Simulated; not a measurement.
# Sr6Ga2N6Ir, PBE: a self-consistent calculation at fixed positions

Program: an electronic-structure code (development build), plane waves with its own PAW datasets. The cell is a crystal's, with a point defect. It was generated, and needn't be a real material.

## Input

Lengths are in Å, energies in eV and positions fractional. Keys for the starting density, mixing and convergence are left out.

```yaml
crystal:
  lattice:
    - [7.704518, 0.072553, 0.01328]
    - [-3.789426, 6.685377, -0.07514]
    - [0.009473, -0.056423, 5.542776]
  atoms:
    - { symbol: Sr, position: [0.356989, 0.278814, 0.254784] }
    - { symbol: Sr, position: [0.077546, 0.357837, 0.747774] }
    - { symbol: Sr, position: [0.715346, 0.07137, 0.253882] }
    - { symbol: Sr, position: [0.65025, 0.71157, 0.748524] }
    - { symbol: Sr, position: [0.930364, 0.645974, 0.253103] }
    - { symbol: Sr, position: [0.289814, 0.927937, 0.753408] }
    - { symbol: Ga, position: [0.333853, 0.677142, 0.251941] }
    - { symbol: Ga, position: [0.656738, 0.334727, 0.735491] }
    - { symbol: "N", position: [0.087139, 0.395671, 0.264813] }
    - { symbol: "N", position: [0.70262, 0.09, 0.751254] }
    - { symbol: "N", position: [0.594058, 0.68907, 0.243641] }
    - { symbol: "N", position: [0.909331, 0.599864, 0.746137] }
    - { symbol: "N", position: [0.308979, 0.912503, 0.250018] }
    - { symbol: "N", position: [0.412704, 0.314643, 0.757143] }
    - { symbol: Ir, position: [0.997959, 0.009194, 0.0708] }
kpoints:
  mp_grid: { grid: [3, 3, 3], shift: [0.5, 0.0, 0.0] }
magnetization:
  spin_polarized: false
scf:
  occupations: { method: fermi_dirac }
  lower_state_search: "off"
hamiltonian:
  pseudopotentials: { kind: paw }
  xc: pbe
basis:
  ecutwfc: 420
```

## Result

- Free energy: -43073.5259 eV per cell, -2871.5684 eV per atom (its zero depends on the PAW datasets)
- Energy extrapolated to zero smearing: -43073.3984 eV per cell
- Valence electrons: 133
- k-points at the start of the run: 14
- Spin: not polarised

Electrons near each atom are the smooth valence density's integral over a sphere (radii in Å: Sr 1.40, Ga 1.40, N 1.02, Ir 1.40). The spheres may overlap, only waves up to 11 Å⁻¹ are summed, and the values aren't ionic charges.

| Atom | Electrons |
|---|---|
| Sr 1 | 8.18 |
| Sr 2 | 8.11 |
| Sr 3 | 8.22 |
| Sr 4 | 8.14 |
| Sr 5 | 8.16 |
| Sr 6 | 8.09 |
| Ga 7 | 12.61 |
| Ga 8 | 12.73 |
| N 9 | 4.61 |
| N 10 | 4.61 |
| N 11 | 4.65 |
| N 12 | 4.64 |
| N 13 | 4.70 |
| N 14 | 4.77 |
| Ir 15 | 15.90 |

Long-wave Fourier components of the smooth valence density, as its integral over the cell times exp(-iG·r), in electrons:

| h k l | d, Å | Re | Im |
|---|---|---|---|
| 1 0 0 | 6.738 | 0.73 | 0.18 |
| 0 1 0 | 6.720 | 2.06 | -0.57 |
| 1 -1 0 | 6.630 | 1.71 | -0.11 |
| 0 0 1 | 5.542 | 11.3 | -6.25 |
| 0 1 -1 | 4.319 | -4.76 | 7.50 |
| 1 0 -1 | 4.295 | 29.6 | 5.50 |
| 1 -1 1 | 4.280 | 30.7 | -2.83 |
| 1 0 1 | 4.266 | -6.31 | -6.63 |
| 0 1 1 | 4.233 | 30.3 | -6.61 |
| 1 -1 -1 | 4.224 | -5.62 | 5.15 |
| 1 1 0 | 3.905 | 8.22 | -0.59 |
| 2 -1 0 | 3.852 | 7.70 | 4.29 |
| 1 -2 0 | 3.841 | 7.44 | 3.95 |
| 2 0 0 | 3.369 | -2.43 | 0.31 |

This state isn't known to be the ground state.
